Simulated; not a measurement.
# BrK6, r2SCAN: a self-consistent calculation at fixed positions

Program: an electronic-structure code (development build), plane waves with its own PAW datasets. The system is an isolated atom, molecule or cluster in a periodic box.

## Input

Lengths are in Å, energies in eV and positions fractional. Keys for the starting density, mixing and convergence are left out.

```yaml
crystal:
  lattice:
    - [14.288587, 0.0, 0.0]
    - [0.0, 14.650052, 0.0]
    - [0.0, 0.0, 14.433963]
  atoms:
    - { symbol: Br, position: [0.693523548, 0.428322729, 0.303389681] }
    - { symbol: K, position: [0.560595746, 0.532985917, 0.449012448] }
    - { symbol: K, position: [0.334052261, 0.480119918, 0.539532614] }
    - { symbol: K, position: [0.527277857, 0.499190447, 0.688769018] }
    - { symbol: K, position: [0.306476452, 0.298914661, 0.394463956] }
    - { symbol: K, position: [0.690047695, 0.328125156, 0.696610319] }
    - { symbol: K, position: [0.381773831, 0.701085339, 0.439968972] }
kpoints:
  mp_grid: { grid: [1, 1, 1], shift: [0.0, 0.0, 0.0] }
magnetization:
  spin_polarized: true
scf:
  occupations: { method: fermi_dirac }
hamiltonian:
  pseudopotentials: { kind: paw }
  xc: r2scan
basis:
  ecutwfc: 500
```

## Result

- Free energy: -12045.9058 eV per cell, -1720.8437 eV per atom (its zero depends on the PAW datasets)
- Energy extrapolated to zero smearing: -12045.8834 eV per cell
- Valence electrons: 61
- k-points at the start of the run: 1
- Spin: collinear
- Total spin moment of the cell: about 1.0 μB

Electrons near each atom are the smooth valence density's integral over a sphere (radii in Å: Br 1.40, K 1.40). The spheres may overlap, only waves up to 11 Å⁻¹ are summed, and the values aren't ionic charges. The spin moments are the program's own, from other spheres that don't overlap.

| Atom | Electrons | Spin moment, μB |
|---|---|---|
| Br 1 | 6.05 | 0.00 |
| K 2 | 7.82 | 0.01 |
| K 3 | 7.83 | 0.01 |
| K 4 | 7.82 | 0.01 |
| K 5 | 7.80 | 0.08 |
| K 6 | 7.80 | 0.05 |
| K 7 | 7.81 | -0.01 |

Long-wave Fourier components of the smooth valence density, as its integral over the cell times exp(-iG·r), in electrons:

| h k l | d, Å | Re | Im |
|---|---|---|---|
| 0 1 0 | 14.650 | -41.6 | -10.0 |
| 0 0 1 | 14.434 | -39.7 | 0.31 |
| 1 0 0 | 14.289 | -35.8 | -1.86 |
| 0 1 1 | 10.282 | 29.5 | -0.68 |
| 0 1 -1 | 10.282 | 23.7 | 4.07 |
| 1 1 0 | 10.229 | 32.4 | -2.95 |
| 1 -1 0 | 10.229 | 20.2 | -2.51 |
| 1 0 1 | 10.155 | 17.9 | 7.24 |
| 1 0 -1 | 10.155 | 30.6 | 13.2 |
| 1 1 1 | 8.346 | -22.0 | 9.14 |
| 1 1 -1 | 8.346 | -14.4 | -11.1 |
| 1 -1 1 | 8.346 | -15.2 | -8.35 |
| 1 -1 -1 | 8.346 | -17.9 | -5.07 |
| 0 2 0 | 7.325 | 9.67 | 10.5 |

This state isn't known to be the ground state.
